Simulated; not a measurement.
# FeHo6Bi, a composed functional: a self-consistent calculation at fixed positions

Program: an electronic-structure code (development build), plane waves with its own PAW datasets. The cell is a crystal's, with a point defect. It was generated, and needn't be a real material.

## Input

Lengths are in Å, energies in eV and positions fractional. Keys for the starting density, mixing and convergence are left out.

```yaml
crystal:
  lattice:
    - [8.276719, -0.005827, 0.033986]
    - [-4.143406, 7.154209, -0.000348]
    - [0.017215, 0.009735, 4.178738]
  atoms:
    - { symbol: Fe, position: [0.978947, 0.975039, 0.443455] }
    - { symbol: Ho, position: [0.262946, 0.005901, 0.067087] }
    - { symbol: Ho, position: [0.77545, 0.766157, 0.941195] }
    - { symbol: Ho, position: [0.975154, 0.251564, 0.003012] }
    - { symbol: Ho, position: [0.605186, 0.003509, 0.513608] }
    - { symbol: Ho, position: [0.449832, 0.408486, 0.538905] }
    - { symbol: Ho, position: [0.011982, 0.612409, 0.526517] }
    - { symbol: Bi, position: [0.337695, 0.686618, 0.021253] }
kpoints:
  mp_grid: { grid: [3, 3, 4], shift: [0.0, 0.5, 0.0] }
magnetization:
  spin_polarized: false
scf:
  occupations: { method: fermi_dirac }
  lower_state_search: "off"
hamiltonian:
  pseudopotentials: { kind: paw }
  xc: { exchange: slater, correlation: pbe }
basis:
  ecutwfc: 420
```

## Result

- Free energy: -82499.4609 eV per cell, -10312.4326 eV per atom (its zero depends on the PAW datasets)
- Energy extrapolated to zero smearing: -82497.4247 eV per cell
- Valence electrons: 157
- k-points at the start of the run: 19
- Spin: not polarised

Electrons near each atom are the smooth valence density's integral over a sphere (radii in Å: Fe 1.40, Ho 1.40, Bi 1.40). The spheres may overlap, only waves up to 11 Å⁻¹ are summed, and the values aren't ionic charges.

| Atom | Electrons |
|---|---|
| Fe 1 | 15.48 |
| Ho 2 | 18.98 |
| Ho 3 | 19.05 |
| Ho 4 | 18.90 |
| Ho 5 | 18.92 |
| Ho 6 | 18.83 |
| Ho 7 | 18.92 |
| Bi 8 | 13.01 |

Long-wave Fourier components of the smooth valence density, as its integral over the cell times exp(-iG·r), in electrons:

| h k l | d, Å | Re | Im |
|---|---|---|---|
| 1 -1 0 | 7.168 | 10.1 | 4.24 |
| 1 0 0 | 7.159 | 14.2 | -2.11 |
| 0 1 0 | 7.151 | 19.2 | 15.4 |
| 0 0 1 | 4.179 | -3.78 | 0.83 |
| 2 -1 0 | 4.138 | -19.5 | 10.4 |
| 1 -2 0 | 4.134 | -12.3 | 1.82 |
| 1 1 0 | 4.129 | -5.85 | 8.51 |
| 1 0 1 | 3.624 | -1.04 | -15.2 |
| 1 -1 1 | 3.618 | 0.63 | 14.3 |
| 0 1 1 | 3.615 | 4.67 | -9.44 |
| 1 -1 -1 | 3.603 | 6.70 | 9.12 |
| 0 1 -1 | 3.600 | 12.1 | 16.9 |
| 1 0 -1 | 3.594 | 21.9 | -5.89 |
| 2 -2 0 | 3.584 | 17.2 | -22.3 |

This state isn't known to be the ground state.
